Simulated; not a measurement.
# Er2As2, r2SCAN: a self-consistent calculation at fixed positions

Program: an electronic-structure code (development build), plane waves with its own PAW datasets. The cell is a known structure type with other elements put in, at an estimated volume. It was generated, and needn't be a real material.

## Input

Lengths are in Å, energies in eV and positions fractional. Keys for the starting density, mixing and convergence are left out.

```yaml
crystal:
  lattice:
    - [5.74079832, 2.87039916, 2.87039916]
    - [2.87039916, 5.74079832, 2.87039916]
    - [2.87039916, 2.87039916, 5.74079832]
  atoms:
    - { symbol: Er, position: [0.0, 0.0, 0.0], spin: 3.0 }
    - { symbol: Er, position: [0.5, 0.5, 0.5], spin: -3.0 }
    - { symbol: As, position: [0.25, 0.25, 0.25] }
    - { symbol: As, position: [0.75, 0.75, 0.75] }
kpoints:
  mp_grid: { grid: [5, 5, 5], shift: [0.5, 0.5, 0.5] }
magnetization:
  spin_polarized: true
scf:
  occupations: { method: fermi_dirac, width: 0.01 }
hamiltonian:
  pseudopotentials: { kind: paw }
  xc: r2scan
basis:
  ecutwfc: 500
```

## Result

- Free energy: -33935.3517 eV per cell, -8483.8379 eV per atom (its zero depends on the PAW datasets)
- Energy extrapolated to zero smearing: -33935.3516 eV per cell
- Valence electrons: 74
- k-points at the start of the run: 19
- Spin: collinear
- Total spin moment of the cell: about 0.0 μB

Electrons near each atom are the smooth valence density's integral over a sphere (radii in Å: Er 1.40, As 1.40). The spheres may overlap, only waves up to 11 Å⁻¹ are summed, and the values aren't ionic charges. The spin moments are the program's own, from other spheres that don't overlap.

| Atom | Electrons | Spin moment, μB |
|---|---|---|
| Er 1 | 19.79 | 2.94 |
| Er 2 | 19.79 | -2.94 |
| As 3 | 14.34 | 0.00 |
| As 4 | 14.34 | 0.00 |

Long-wave Fourier components of the smooth valence density, as its integral over the cell times exp(-iG·r), in electrons:

| h k l | d, Å | Re | Im |
|---|---|---|---|
| 1 0 1 | 3.314 | 8.85 | 0.00 |
| 0 1 1 | 3.314 | 8.85 | 0.00 |
| 1 1 0 | 3.314 | 8.85 | 0.00 |
| 2 2 2 | 3.314 | 8.86 | 0.00 |
| 1 1 2 | 2.870 | 47.5 | 0.00 |
| 1 2 1 | 2.870 | 47.5 | 0.00 |
| 2 1 1 | 2.870 | 47.5 | 0.00 |
| 0 1 -1 | 2.030 | 35.0 | 0.00 |
| 1 0 -1 | 2.030 | 35.0 | 0.00 |
| 1 -1 0 | 2.030 | 35.0 | 0.00 |
| 3 3 2 | 2.030 | 35.0 | 0.00 |
| 2 3 3 | 2.030 | 35.0 | 0.00 |
| 3 2 3 | 2.030 | 35.0 | 0.00 |
| 0 0 2 | 1.731 | 4.79 | 0.00 |

This state isn't known to be the ground state. An open f shell has many self-consistent states, and a run often ends in a higher one.
